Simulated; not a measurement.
# C2N2Cd2H10, r2SCAN: a self-consistent calculation at fixed positions

Program: an electronic-structure code (development build), plane waves with its own PAW datasets. The cell is a known structure type with other elements put in, then strained and with its atoms displaced. It was generated, and needn't be a real material.

## Input

Lengths are in Å, energies in eV and positions fractional. Keys for the starting density, mixing and convergence are left out.

```yaml
crystal:
  lattice:
    - [-0.025179, 4.674311, 0.00861]
    - [7.517568, -2.37721, -0.058798]
    - [0.970908, -0.01354, -4.651599]
  atoms:
    - { symbol: C, position: [0.471997, 0.932289, 0.650185] }
    - { symbol: C, position: [0.516904, 0.049497, 0.361183] }
    - { symbol: "N", position: [0.37121, 0.735361, 0.627521] }
    - { symbol: "N", position: [0.615128, 0.246952, 0.375541] }
    - { symbol: Cd, position: [0.15111, 0.306865, 0.843436] }
    - { symbol: Cd, position: [0.838104, 0.697377, 0.171254] }
    - { symbol: H, position: [0.649383, 0.949422, 0.735723] }
    - { symbol: H, position: [0.68858, 0.042245, 0.236174] }
    - { symbol: H, position: [0.341845, 0.039657, 0.234404] }
    - { symbol: H, position: [0.297497, 0.960446, 0.747578] }
    - { symbol: H, position: [0.358044, 0.68176, 0.831384] }
    - { symbol: H, position: [0.658835, 0.322306, 0.17358] }
    - { symbol: H, position: [0.512801, 0.709702, 0.536189] }
    - { symbol: H, position: [0.805089, 0.292415, 0.483707] }
    - { symbol: H, position: [0.483203, 0.2935, 0.467757] }
    - { symbol: H, position: [0.185438, 0.717757, 0.538324] }
kpoints:
  mp_grid: { grid: [4, 3, 4], shift: [0.0, 0.0, 0.0] }
magnetization:
  spin_polarized: false
scf:
  occupations: { method: fermi_dirac, width: 0.0201 }
  lower_state_search: "off"
hamiltonian:
  pseudopotentials: { kind: paw }
  xc: r2scan
basis:
  ecutwfc: 500
```

## Result

- Free energy: -17963.7080 eV per cell, -1122.7318 eV per atom (its zero depends on the PAW datasets)
- Energy extrapolated to zero smearing: -17963.7062 eV per cell
- Valence electrons: 68
- k-points at the start of the run: 26
- Spin: not polarised

Electrons near each atom are the smooth valence density's integral over a sphere (radii in Å: C 1.06, N 1.02, Cd 1.40, H 0.66). The spheres may overlap, only waves up to 11 Å⁻¹ are summed, and the values aren't ionic charges.

| Atom | Electrons |
|---|---|
| C 1 | 5.03 |
| C 2 | 4.94 |
| N 3 | 5.92 |
| N 4 | 5.76 |
| Cd 5 | 18.71 |
| Cd 6 | 18.71 |
| H 7 | 1.16 |
| H 8 | 0.98 |
| H 9 | 1.00 |
| H 10 | 0.95 |
| H 11 | 1.05 |
| H 12 | 0.98 |
| H 13 | 1.25 |
| H 14 | 0.94 |
| H 15 | 1.09 |
| H 16 | 1.10 |

Long-wave Fourier components of the smooth valence density, as its integral over the cell times exp(-iG·r), in electrons:

| h k l | d, Å | Re | Im |
|---|---|---|---|
| 0 1 0 | 7.335 | -4.30 | 0.60 |
| 0 0 1 | 4.644 | 5.30 | -0.50 |
| 1 -1 0 | 4.466 | 5.09 | 1.04 |
| 1 0 0 | 4.441 | 3.01 | 0.17 |
| 0 1 1 | 4.363 | 7.79 | -1.64 |
| 0 2 0 | 3.668 | -27.5 | 0.46 |
| 0 1 -1 | 3.595 | -22.8 | -0.76 |
| 1 -2 0 | 3.395 | -25.3 | -1.74 |
| 1 1 0 | 3.363 | -26.2 | -0.64 |
| 1 -1 -1 | 3.334 | 41.4 | 2.70 |
| 1 0 1 | 3.312 | 41.0 | -0.17 |
| 0 2 1 | 3.229 | -24.8 | 1.72 |
| 1 0 -1 | 3.117 | -9.99 | -0.79 |
| 1 -1 1 | 3.115 | -9.67 | -0.11 |

This state isn't known to be the ground state.
